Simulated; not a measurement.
# Zn4Ca2Sb4, r2SCAN: a self-consistent calculation at fixed positions

Program: an electronic-structure code (development build), plane waves with its own PAW datasets. The cell is strained, with displaced atoms. It was generated, and needn't be a real material.

## Input

Lengths are in Å, energies in eV and positions fractional. Keys for the starting density, mixing and convergence are left out.

```yaml
crystal:
  lattice:
    - [6.597925, 3.787675, 0.169414]
    - [-2.11591, 3.643225, 0.023894]
    - [0.122289, 0.116974, 7.420187]
  atoms:
    - { symbol: Zn, position: [0.157759, 0.543108, 0.629154] }
    - { symbol: Zn, position: [0.651819, 0.997395, 0.636743] }
    - { symbol: Zn, position: [0.326043, 0.02513, 0.356506] }
    - { symbol: Zn, position: [0.829594, 0.489149, 0.372805] }
    - { symbol: Ca, position: [0.980999, 0.983686, 0.005461] }
    - { symbol: Ca, position: [0.506045, 0.493427, 0.023303] }
    - { symbol: Sb, position: [0.187001, 0.566237, 0.242348] }
    - { symbol: Sb, position: [0.665946, 0.937806, 0.255947] }
    - { symbol: Sb, position: [0.341378, 0.971073, 0.771984] }
    - { symbol: Sb, position: [0.830611, 0.47187, 0.75202] }
kpoints:
  mp_grid: { grid: [3, 4, 3], shift: [0.0, 0.5, 0.5] }
magnetization:
  spin_polarized: false
scf:
  occupations: { method: cold, width: 0.0729 }
  lower_state_search: "off"
hamiltonian:
  pseudopotentials: { kind: paw }
  xc: r2scan
basis:
  ecutwfc: 500
```

## Result

- Free energy: -42946.6956 eV per cell, -4294.6696 eV per atom (its zero depends on the PAW datasets)
- Energy extrapolated to zero smearing: -42946.6956 eV per cell
- Valence electrons: 128
- k-points at the start of the run: 18
- Spin: not polarised

Electrons near each atom are the smooth valence density's integral over a sphere (radii in Å: Zn 1.40, Ca 1.40, Sb 1.40). The spheres may overlap, only waves up to 11 Å⁻¹ are summed, and the values aren't ionic charges.

| Atom | Electrons |
|---|---|
| Zn 1 | 11.20 |
| Zn 2 | 11.29 |
| Zn 3 | 11.34 |
| Zn 4 | 11.25 |
| Ca 5 | 8.48 |
| Ca 6 | 8.55 |
| Sb 7 | 13.38 |
| Sb 8 | 13.40 |
| Sb 9 | 13.34 |
| Sb 10 | 13.36 |

Long-wave Fourier components of the smooth valence density, as its integral over the cell times exp(-iG·r), in electrons:

| h k l | d, Å | Re | Im |
|---|---|---|---|
| 1 0 0 | 7.602 | -2.62 | 0.69 |
| 0 0 1 | 7.414 | -10.0 | -1.83 |
| 1 0 1 | 5.430 | -2.88 | 0.24 |
| 1 0 -1 | 5.194 | 1.08 | -2.62 |
| 0 1 0 | 4.213 | 0.32 | 9.93 |
| 2 0 0 | 3.801 | -27.1 | 1.10 |
| 0 0 2 | 3.707 | -32.9 | 0.39 |
| 1 -1 0 | 3.693 | -29.9 | -1.38 |
| 0 1 1 | 3.681 | 5.96 | 0.74 |
| 1 1 0 | 3.676 | -20.3 | -0.84 |
| 0 1 -1 | 3.645 | -3.22 | -0.27 |
| 2 0 1 | 3.445 | 12.9 | 7.93 |
| 1 0 2 | 3.392 | 3.35 | 1.63 |
| 1 1 1 | 3.336 | 33.5 | 0.28 |

This state isn't known to be the ground state.
